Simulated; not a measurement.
# AsRu2B2, PBE: a self-consistent calculation at fixed positions

Program: an electronic-structure code (development build), plane waves with its own PAW datasets. The cell is a known structure type with other elements put in, then strained and with its atoms displaced. It was generated, and needn't be a real material.

## Input

Lengths are in Å, energies in eV and positions fractional. Keys for the starting density, mixing and convergence are left out.

```yaml
crystal:
  lattice:
    - [-0.00046, 3.577213, -0.000451]
    - [3.577455, -0.00046, -0.000196]
    - [1.788774, 1.789014, -5.054648]
  atoms:
    - { symbol: As, position: [0.010382, 0.997164, 0.98677] }
    - { symbol: Ru, position: [0.755139, 0.239988, 0.492329] }
    - { symbol: Ru, position: [0.251605, 0.752778, 0.500586] }
    - { symbol: B, position: [0.392858, 0.368474, 0.249153] }
    - { symbol: B, position: [0.599562, 0.605996, 0.764618] }
kpoints:
  mp_grid: { grid: [5, 5, 4], shift: [0.0, 0.0, 0.5] }
magnetization:
  spin_polarized: false
scf:
  occupations: { method: fermi_dirac }
  lower_state_search: "off"
hamiltonian:
  pseudopotentials: { kind: paw }
  xc: pbe
basis:
  ecutwfc: 420
```

## Result

- Free energy: -16921.9914 eV per cell, -3384.3983 eV per atom (its zero depends on the PAW datasets)
- Energy extrapolated to zero smearing: -16921.9329 eV per cell
- Valence electrons: 53
- k-points at the start of the run: 50
- Spin: not polarised

Electrons near each atom are the smooth valence density's integral over a sphere (radii in Å: As 1.40, Ru 1.40, B 1.15). The spheres may overlap, only waves up to 11 Å⁻¹ are summed, and the values aren't ionic charges.

| Atom | Electrons |
|---|---|
| As 1 | 13.63 |
| Ru 2 | 15.67 |
| Ru 3 | 15.67 |
| B 4 | 2.87 |
| B 5 | 2.74 |

Long-wave Fourier components of the smooth valence density, as its integral over the cell times exp(-iG·r), in electrons:

| h k l | d, Å | Re | Im |
|---|---|---|---|
| 0 0 1 | 5.054 | -13.6 | 0.44 |
| 0 1 1 | 3.373 | 6.95 | 0.93 |
| 1 0 1 | 3.373 | 8.98 | 0.23 |
| 0 1 0 | 3.372 | 9.22 | 0.02 |
| 1 0 0 | 3.372 | 8.35 | -0.76 |
| 1 -1 0 | 2.530 | -5.49 | -0.13 |
| 1 1 1 | 2.529 | -5.49 | 0.05 |
| 0 0 2 | 2.527 | 22.8 | 2.35 |
| 1 0 2 | 2.453 | 9.30 | 0.76 |
| 0 1 2 | 2.453 | 11.2 | 1.67 |
| 0 1 -1 | 2.453 | 9.59 | -0.41 |
| 1 0 -1 | 2.453 | 9.04 | -1.18 |
| 1 -1 1 | 2.262 | 21.7 | -0.30 |
| 1 -1 -1 | 2.262 | 21.9 | -2.22 |

This state isn't known to be the ground state.
